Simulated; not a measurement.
# Cl8Pa2, PBE: a self-consistent calculation at fixed positions

Program: an electronic-structure code (development build), plane waves with its own PAW datasets. The cell is a known structure type with other elements put in, at an estimated volume. It was generated, and needn't be a real material.

## Input

Lengths are in Å, energies in eV and positions fractional. Keys for the starting density, mixing and convergence are left out.

```yaml
crystal:
  lattice:
    - [-4.253646, 4.253646, 3.835705]
    - [4.253646, -4.253646, 3.835705]
    - [4.253646, 4.253646, -3.835705]
  atoms:
    - { symbol: Cl, position: [0.361, 0.804, 0.557] }
    - { symbol: Cl, position: [0.804, 0.747, 0.443] }
    - { symbol: Cl, position: [0.747, 0.804, 0.943] }
    - { symbol: Cl, position: [0.804, 0.361, 0.057] }
    - { symbol: Cl, position: [0.639, 0.196, 0.443] }
    - { symbol: Cl, position: [0.196, 0.639, 0.943] }
    - { symbol: Cl, position: [0.253, 0.196, 0.057] }
    - { symbol: Cl, position: [0.196, 0.253, 0.557] }
    - { symbol: Pa, position: [0.125, 0.875, 0.25] }
    - { symbol: Pa, position: [0.875, 0.125, 0.75] }
kpoints:
  mp_grid: { grid: [3, 3, 3], shift: [0.5, 0.5, 0.5] }
magnetization:
  spin_polarized: false
scf:
  occupations: { method: fermi_dirac }
  lower_state_search: "off"
hamiltonian:
  pseudopotentials: { kind: paw }
  xc: pbe
basis:
  ecutwfc: 420
```

## Result

- Free energy: -35950.2325 eV per cell, -3595.0233 eV per atom (its zero depends on the PAW datasets)
- Energy extrapolated to zero smearing: -35949.9396 eV per cell
- Valence electrons: 82
- k-points at the start of the run: 6
- Spin: not polarised

Electrons near each atom are the smooth valence density's integral over a sphere (radii in Å: Cl 1.28, Pa 1.40). The spheres may overlap, only waves up to 11 Å⁻¹ are summed, and the values aren't ionic charges.

| Atom | Electrons |
|---|---|
| Cl 1 | 6.24 |
| Cl 2 | 6.24 |
| Cl 3 | 6.24 |
| Cl 4 | 6.24 |
| Cl 5 | 6.24 |
| Cl 6 | 6.24 |
| Cl 7 | 6.24 |
| Cl 8 | 6.24 |
| Pa 9 | 9.60 |
| Pa 10 | 9.60 |

Long-wave Fourier components of the smooth valence density, as its integral over the cell times exp(-iG·r), in electrons:

| h k l | d, Å | Re | Im |
|---|---|---|---|
| 0 1 0 | 5.697 | 13.1 | 0.00 |
| 0 1 -1 | 5.697 | -13.1 | 0.00 |
| 1 0 0 | 5.697 | 13.1 | 0.00 |
| 1 0 -1 | 5.697 | 13.1 | 0.00 |
| 1 -1 1 | 4.254 | -19.4 | 0.00 |
| 1 -1 -1 | 4.254 | 19.4 | 0.00 |
| 2 -1 -1 | 3.408 | -1.49 | 0.00 |
| 0 1 1 | 3.408 | -1.49 | 0.00 |
| 0 1 -2 | 3.408 | 1.49 | 0.00 |
| 1 0 1 | 3.408 | 1.49 | 0.00 |
| 1 0 -2 | 3.408 | 1.49 | 0.00 |
| 1 -2 0 | 3.408 | 1.49 | 0.00 |
| 1 -2 1 | 3.408 | 1.49 | 0.00 |
| 2 -1 0 | 3.408 | 1.49 | 0.00 |

This state isn't known to be the ground state.
